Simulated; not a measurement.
# O6Cr2, LDA +U: a self-consistent calculation at fixed positions

Program: an electronic-structure code (development build), plane waves with its own PAW datasets. The cell is strained, with displaced atoms. It was generated, and needn't be a real material.

## Input

Lengths are in Å, energies in eV and positions fractional. Keys for the starting density, mixing and convergence are left out.

```yaml
crystal:
  lattice:
    - [2.47675155, 4.44392266, -0.02286127]
    - [2.44596162, -4.4266908, 0.0018084]
    - [0.02524675, 0.01655696, -5.88955512]
  atoms:
    - { symbol: O, position: [0.12459358, 0.45167697, 0.75755345] }
    - { symbol: O, position: [0.46382064, 0.1506989, 0.25227795] }
    - { symbol: Cr, position: [0.88849763, 0.09314366, 0.74259893] }
    - { symbol: Cr, position: [0.08764712, 0.90203068, 0.25889856] }
    - { symbol: O, position: [0.88907632, 0.88109222, 0.99887699] }
    - { symbol: O, position: [0.87464904, 0.88119033, 0.49083849] }
    - { symbol: O, position: [0.64305117, 0.19411625, 0.74843949] }
    - { symbol: O, position: [0.19785497, 0.65072174, 0.2518357] }
kpoints:
  mp_grid: { grid: [4, 4, 3], shift: [0.0, 0.5, 0.5] }
magnetization:
  spin_polarized: true
scf:
  occupations: { method: gaussian, width: 0.0144 }
hamiltonian:
  pseudopotentials: { kind: paw }
  xc: lda
  hubbard:
    projectors: all-electron-ortho-atomic
    sites: [{ species: Cr, l: d, u_eff: 4.57 }]
    double_counting: amf
basis:
  ecutwfc: 420
```

## Result

- Free energy: -9971.4543 eV per cell, -1246.4318 eV per atom (its zero depends on the PAW datasets)
- Energy extrapolated to zero smearing: -9971.4543 eV per cell
- Valence electrons: 64
- k-points at the start of the run: 24
- Spin: collinear, with every site's spin moment under 0.01 μB

Electrons near each atom are the smooth valence density's integral over a sphere (radii in Å: O 0.95, Cr 1.40). The spheres may overlap, only waves up to 11 Å⁻¹ are summed, and the values aren't ionic charges.

| Atom | Electrons |
|---|---|
| O 1 | 5.64 |
| O 2 | 5.53 |
| Cr 3 | 16.26 |
| Cr 4 | 16.04 |
| O 5 | 5.60 |
| O 6 | 5.71 |
| O 7 | 5.61 |
| O 8 | 5.53 |

Long-wave Fourier components of the smooth valence density, as its integral over the cell times exp(-iG·r), in electrons:

| h k l | d, Å | Re | Im |
|---|---|---|---|
| 0 0 1 | 5.889 | -1.13 | -0.35 |
| 1 -1 0 | 4.435 | 3.52 | 0.05 |
| 1 0 0 | 4.317 | 22.4 | 2.67 |
| 0 1 0 | 4.292 | 22.5 | 0.94 |
| 1 -1 1 | 3.552 | -24.9 | -1.82 |
| 1 -1 -1 | 3.534 | 24.2 | 1.59 |
| 1 0 1 | 3.499 | -17.7 | 2.06 |
| 0 1 1 | 3.476 | 16.2 | -2.98 |
| 1 0 -1 | 3.465 | 17.1 | -2.95 |
| 0 1 -1 | 3.461 | -18.3 | 2.83 |
| 0 0 2 | 2.945 | -26.5 | 1.30 |
| 2 -1 0 | 2.542 | 5.93 | 13.7 |
| 1 -2 0 | 2.527 | 6.93 | -13.9 |
| 1 1 0 | 2.461 | 14.4 | 19.3 |

This state isn't known to be the ground state.
